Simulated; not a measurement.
# Sm2Li2S4, PBE: a self-consistent calculation at fixed positions

Program: an electronic-structure code (development build), plane waves with its own PAW datasets. The cell is a known structure type with other elements put in, at an estimated volume. It was generated, and needn't be a real material.

## Input

Lengths are in Å, energies in eV and positions fractional. Keys for the starting density, mixing and convergence are left out.

```yaml
crystal:
  lattice:
    - [3.80633777, 0.0, 0.0]
    - [-1.90316888, 3.2963873, 0.0]
    - [0.0, -4.39517509, 12.94573469]
  atoms:
    - { symbol: Sm, position: [0.5, 0.0, 0.25] }
    - { symbol: Sm, position: [0.5, 0.0, 0.75] }
    - { symbol: Li, position: [0.0, 0.0, 0.0] }
    - { symbol: Li, position: [0.0, 0.0, 0.5] }
    - { symbol: S, position: [0.24146, 0.48292, 0.36219] }
    - { symbol: S, position: [0.24146, 0.48292, 0.86219] }
    - { symbol: S, position: [0.75854, 0.51708, 0.13781] }
    - { symbol: S, position: [0.75854, 0.51708, 0.63781] }
kpoints:
  mp_grid: { grid: [6, 6, 2], shift: [0.0, 0.0, 0.5] }
magnetization:
  spin_polarized: true
scf:
  occupations: { method: fermi_dirac }
hamiltonian:
  pseudopotentials: { kind: paw }
  xc: pbe
basis:
  ecutwfc: 420
```

## Result

- Free energy: -20518.9273 eV per cell, -2564.8659 eV per atom (its zero depends on the PAW datasets)
- Energy extrapolated to zero smearing: -20518.7309 eV per cell
- Valence electrons: 62
- k-points at the start of the run: 21
- Spin: collinear
- Total spin moment of the cell: about 10.0 μB

Electrons near each atom are the smooth valence density's integral over a sphere (radii in Å: Sm 1.40, Li 1.40, S 1.32). The spheres may overlap, only waves up to 11 Å⁻¹ are summed, and the values aren't ionic charges. The spin moments are the program's own, from other spheres that don't overlap.

| Atom | Electrons | Spin moment, μB |
|---|---|---|
| Sm 1 | 13.94 | 5.12 |
| Sm 2 | 13.94 | 5.12 |
| Li 3 | 2.41 | -0.01 |
| Li 4 | 2.41 | -0.01 |
| S 5 | 5.47 | -0.12 |
| S 6 | 5.47 | -0.12 |
| S 7 | 5.47 | -0.12 |
| S 8 | 5.47 | -0.12 |

Long-wave Fourier components of the smooth valence density, as its integral over the cell times exp(-iG·r), in electrons:

| h k l | d, Å | Re | Im |
|---|---|---|---|
| 0 0 2 | 6.473 | -25.5 | 0.00 |
| 1 0 0 | 3.250 | -14.2 | 0.00 |
| 1 -1 0 | 3.250 | -14.2 | 0.00 |
| 0 1 -2 | 3.250 | -14.2 | 0.00 |
| 0 0 4 | 3.236 | 10.9 | 0.00 |
| 0 1 0 | 3.121 | 10.3 | 0.00 |
| 1 0 -2 | 3.121 | 10.3 | 0.00 |
| 1 -1 2 | 3.121 | 10.3 | 0.00 |
| 1 0 2 | 2.727 | 27.9 | 0.00 |
| 1 -1 -2 | 2.727 | 27.9 | 0.00 |
| 0 1 -4 | 2.727 | 27.9 | 0.00 |
| 0 1 2 | 2.513 | -8.94 | 0.00 |
| 1 0 -4 | 2.513 | -8.94 | 0.00 |
| 1 -1 4 | 2.513 | -8.94 | 0.00 |

This state isn't known to be the ground state. An open f shell has many self-consistent states, and a run often ends in a higher one.
